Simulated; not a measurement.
# YSbZr, PBE: a self-consistent calculation at fixed positions

Program: an electronic-structure code (development build), plane waves with its own PAW datasets. The cell is a known structure type with other elements put in, then strained and with its atoms displaced. It was generated, and needn't be a real material.

## Input

Lengths are in Å, energies in eV and positions fractional. Keys for the starting density, mixing and convergence are left out.

```yaml
crystal:
  lattice:
    - [-0.081496, 3.255495, 3.318208]
    - [3.26028, -0.043746, 3.280458]
    - [3.263833, 3.221298, -0.047298]
  atoms:
    - { symbol: "Y", position: [0.497094, 0.50182, 0.507651] }
    - { symbol: Sb, position: [0.006984, 0.997876, 0.996526] }
    - { symbol: Zr, position: [0.228221, 0.247992, 0.24894] }
kpoints:
  mp_grid: { grid: [5, 5, 5], shift: [0.0, 0.0, 0.5] }
magnetization:
  spin_polarized: false
scf:
  occupations: { method: fermi_dirac }
  lower_state_search: "off"
hamiltonian:
  pseudopotentials: { kind: paw }
  xc: pbe
basis:
  ecutwfc: 420
```

## Result

- Free energy: -14515.6093 eV per cell, -4838.5364 eV per atom (its zero depends on the PAW datasets)
- Energy extrapolated to zero smearing: -14515.5214 eV per cell
- Valence electrons: 38
- k-points at the start of the run: 63
- Spin: not polarised

Electrons near each atom are the smooth valence density's integral over a sphere (radii in Å: Y 1.40, Sb 1.40, Zr 1.40). The spheres may overlap, only waves up to 11 Å⁻¹ are summed, and the values aren't ionic charges.

| Atom | Electrons |
|---|---|
| Y 1 | 9.17 |
| Sb 2 | 13.38 |
| Zr 3 | 10.53 |

Long-wave Fourier components of the smooth valence density, as its integral over the cell times exp(-iG·r), in electrons:

| h k l | d, Å | Re | Im |
|---|---|---|---|
| 1 0 0 | 3.863 | 4.97 | -8.19 |
| 0 0 1 | 3.810 | 3.97 | -7.02 |
| 0 1 0 | 3.806 | 4.01 | -7.35 |
| 1 1 1 | 3.738 | 2.71 | 7.56 |
| 1 1 0 | 3.322 | 8.86 | -1.26 |
| 0 1 1 | 3.301 | 8.74 | -0.14 |
| 1 0 1 | 3.260 | 8.72 | -1.34 |
| 1 0 -1 | 2.372 | 15.2 | 0.35 |
| 1 -1 0 | 2.348 | 15.0 | 0.23 |
| 0 1 -1 | 2.331 | 14.9 | 0.10 |
| 2 1 1 | 2.323 | 14.7 | 0.75 |
| 1 2 1 | 2.312 | 14.7 | 0.52 |
| 1 1 2 | 2.292 | 14.5 | 0.42 |
| 1 -1 -1 | 2.016 | 2.61 | 2.47 |

This state isn't known to be the ground state.
